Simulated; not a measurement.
# Cs2H2, r2SCAN: a self-consistent calculation at fixed positions

Program: an electronic-structure code (development build), plane waves with its own PAW datasets. The cell is strained, with displaced atoms. It was generated, and needn't be a real material.

## Input

Lengths are in Å, energies in eV and positions fractional. Keys for the starting density, mixing and convergence are left out.

```yaml
crystal:
  lattice:
    - [-3.040518, -0.019209, 3.001668]
    - [3.247918, -0.022686, 3.209068]
    - [-0.003477, 6.369532, -0.041895]
  atoms:
    - { symbol: Cs, position: [0.97339, 0.980229, 0.002874] }
    - { symbol: Cs, position: [0.527073, 0.487939, 0.49609] }
    - { symbol: H, position: [0.943562, 0.02961, 0.45568] }
    - { symbol: H, position: [0.441325, 0.484167, 0.012612] }
kpoints:
  mp_grid: { grid: [4, 4, 3], shift: [0.5, 0.0, 0.0] }
magnetization:
  spin_polarized: false
scf:
  occupations: { method: fermi_dirac }
  lower_state_search: "off"
hamiltonian:
  pseudopotentials: { kind: paw }
  xc: r2scan
basis:
  ecutwfc: 500
```

## Result

- Free energy: -11404.6556 eV per cell, -2851.1639 eV per atom (its zero depends on the PAW datasets)
- Energy extrapolated to zero smearing: -11404.6556 eV per cell
- Valence electrons: 20
- k-points at the start of the run: 24
- Spin: not polarised

Electrons near each atom are the smooth valence density's integral over a sphere (radii in Å: Cs 1.40, H 0.66). The spheres may overlap, only waves up to 11 Å⁻¹ are summed, and the values aren't ionic charges.

| Atom | Electrons |
|---|---|
| Cs 1 | 6.69 |
| Cs 2 | 6.69 |
| H 3 | 0.61 |
| H 4 | 0.61 |

Long-wave Fourier components of the smooth valence density, as its integral over the cell times exp(-iG·r), in electrons:

| h k l | d, Å | Re | Im |
|---|---|---|---|
| 0 0 1 | 6.369 | 0.04 | -0.70 |
| 0 1 0 | 4.565 | -0.04 | -0.05 |
| 1 0 0 | 4.272 | 0.01 | 1.66 |
| 0 1 -1 | 3.728 | 6.57 | 1.09 |
| 0 1 1 | 3.693 | 6.36 | 0.75 |
| 1 0 -1 | 3.562 | 6.01 | -0.52 |
| 1 0 1 | 3.534 | 6.11 | -0.82 |
| 0 0 2 | 3.185 | 8.47 | 0.39 |
| 1 -1 0 | 3.139 | 8.17 | 0.05 |
| 1 1 0 | 3.100 | 7.98 | 1.17 |
| 1 -1 1 | 2.816 | 0.28 | 0.24 |
| 1 -1 -1 | 2.815 | 0.05 | 0.88 |
| 1 1 -1 | 2.802 | -0.21 | 1.56 |
| 1 1 1 | 2.773 | -0.08 | 0.85 |

This state isn't known to be the ground state.
